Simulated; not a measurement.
# NaBr, a composed functional: a self-consistent calculation at fixed positions

Program: an electronic-structure code (development build), plane waves with its own PAW datasets. The cell is disordered. It was generated, and needn't be a real material.

## Input

Lengths are in Å, energies in eV and positions fractional. Keys for the starting density, mixing and convergence are left out.

```yaml
crystal:
  lattice:
    - [4.553166, -0.780008, -0.120999]
    - [-1.013997, 3.895745, -0.348852]
    - [0.016633, 1.459464, 3.175419]
  atoms:
    - { symbol: Na, position: [0.050223, 0.264988, 0.285518] }
    - { symbol: Br, position: [0.490681, 0.037775, 0.828962] }
kpoints:
  mp_grid: { grid: [4, 5, 5], shift: [0.5, 0.5, 0.5] }
magnetization:
  spin_polarized: false
scf:
  occupations: { method: fermi_dirac }
  lower_state_search: "off"
hamiltonian:
  pseudopotentials: { kind: paw }
  xc: { exchange: r2scan, correlation: pbe }
basis:
  ecutwfc: 500
```

## Result

- Free energy: -4284.3465 eV per cell, -2142.1732 eV per atom (its zero depends on the PAW datasets)
- Energy extrapolated to zero smearing: -4284.3465 eV per cell
- Valence electrons: 16
- k-points at the start of the run: 50
- Spin: not polarised

Electrons near each atom are the smooth valence density's integral over a sphere (radii in Å: Na 1.40, Br 1.40). The spheres may overlap, only waves up to 11 Å⁻¹ are summed, and the values aren't ionic charges.

| Atom | Electrons |
|---|---|
| Na 1 | 8.19 |
| Br 2 | 6.17 |

Long-wave Fourier components of the smooth valence density, as the integral over the cell of the density times exp(-iG·r), in electrons:

| h k l | d, Å | Re | Im |
|---|---|---|---|
| 1 0 0 | 4.215 | 2.35 | -2.57 |
| 0 1 0 | 3.502 | 2.99 | -7.89 |
| 1 -1 0 | 3.463 | -1.99 | 5.76 |
| 0 0 1 | 3.304 | 0.12 | -3.69 |
| 0 1 1 | 2.902 | -4.45 | 4.08 |
| 1 -1 -1 | 2.800 | -8.29 | 1.74 |
| 1 0 1 | 2.664 | -4.18 | -7.44 |
| 1 0 -1 | 2.541 | -0.44 | 7.81 |
| 1 1 0 | 2.280 | -3.63 | -5.14 |
| 2 -1 0 | 2.248 | 4.13 | 5.42 |
| 1 -1 1 | 2.120 | 4.85 | -3.36 |
| 1 1 1 | 2.120 | -5.11 | 2.55 |
| 2 0 0 | 2.107 | 5.39 | -3.16 |
| 0 1 -1 | 2.096 | 5.73 | -0.18 |

This state isn't known to be the ground state.
